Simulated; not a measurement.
# S4Ga2Ag2, r2SCAN: a self-consistent calculation at fixed positions

Program: an electronic-structure code (development build), plane waves with its own PAW datasets. The cell matches entry 1509349 of the Crystallography Open Database, at 0.992 times its volume per atom.

## Input

Lengths are in Å, energies in eV and positions fractional. Keys for the starting density, mixing and convergence are left out.

```yaml
crystal:
  lattice:
    - [4.004608, 3.996131, 0.0]
    - [4.004608, -3.996131, 0.0]
    - [3.855374, 0.0, -4.860789]
  atoms:
    - { symbol: S, position: [0.998, 0.68, 0.773] }
    - { symbol: S, position: [0.68, 0.998, 0.273] }
    - { symbol: Ga, position: [0.6173, 0.3747, 0.989] }
    - { symbol: Ga, position: [0.3747, 0.6173, 0.489] }
    - { symbol: S, position: [0.511, 0.275, 0.713] }
    - { symbol: S, position: [0.275, 0.511, 0.213] }
    - { symbol: Ag, position: [0.0947, 0.9053, 0.0] }
    - { symbol: Ag, position: [0.9053, 0.0947, 0.5] }
kpoints:
  mp_grid: { grid: [4, 4, 4], shift: [0.5, 0.5, 0.0] }
magnetization:
  spin_polarized: false
scf:
  occupations: { method: gaussian, width: 0.0316 }
  lower_state_search: "off"
hamiltonian:
  pseudopotentials: { kind: paw }
  xc: r2scan
basis:
  ecutwfc: 500
```

## Result

- Free energy: -26416.2748 eV per cell, -3302.0343 eV per atom (its zero depends on the PAW datasets)
- Energy extrapolated to zero smearing: -26416.2748 eV per cell
- Valence electrons: 88
- k-points at the start of the run: 22
- Spin: not polarised

Electrons near each atom are the smooth valence density's integral over a sphere (radii in Å: S 1.32, Ga 1.40, Ag 1.40). The spheres may overlap, only waves up to 11 Å⁻¹ are summed, and the values aren't ionic charges.

| Atom | Electrons |
|---|---|
| S 1 | 5.59 |
| S 2 | 5.59 |
| Ga 3 | 12.48 |
| Ga 4 | 12.48 |
| S 5 | 5.53 |
| S 6 | 5.53 |
| Ag 7 | 18.19 |
| Ag 8 | 18.19 |

Long-wave Fourier components of the smooth valence density, as the integral over the cell of the density times exp(-iG·r), in electrons:

| h k l | d, Å | Re | Im |
|---|---|---|---|
| 1 0 0 | 4.936 | 8.21 | -0.41 |
| 0 1 0 | 4.936 | 8.21 | -0.41 |
| 0 1 1 | 4.843 | 0.30 | 1.97 |
| 1 0 1 | 4.843 | -0.30 | -1.97 |
| 1 -1 0 | 3.996 | 9.57 | 0.00 |
| 1 1 0 | 3.138 | 43.3 | 11.6 |
| 1 -1 1 | 3.087 | 11.6 | -41.6 |
| 1 -1 -1 | 3.087 | -11.6 | -41.6 |
| 1 1 2 | 3.044 | 45.7 | -7.24 |
| 0 1 -1 | 2.838 | -1.82 | 3.91 |
| 1 0 -1 | 2.838 | 1.82 | -3.91 |
| 0 2 1 | 2.828 | -0.74 | 31.0 |
| 2 0 1 | 2.828 | 0.74 | -31.0 |
| 0 1 2 | 2.786 | 7.10 | -0.62 |

This state isn't known to be the ground state.
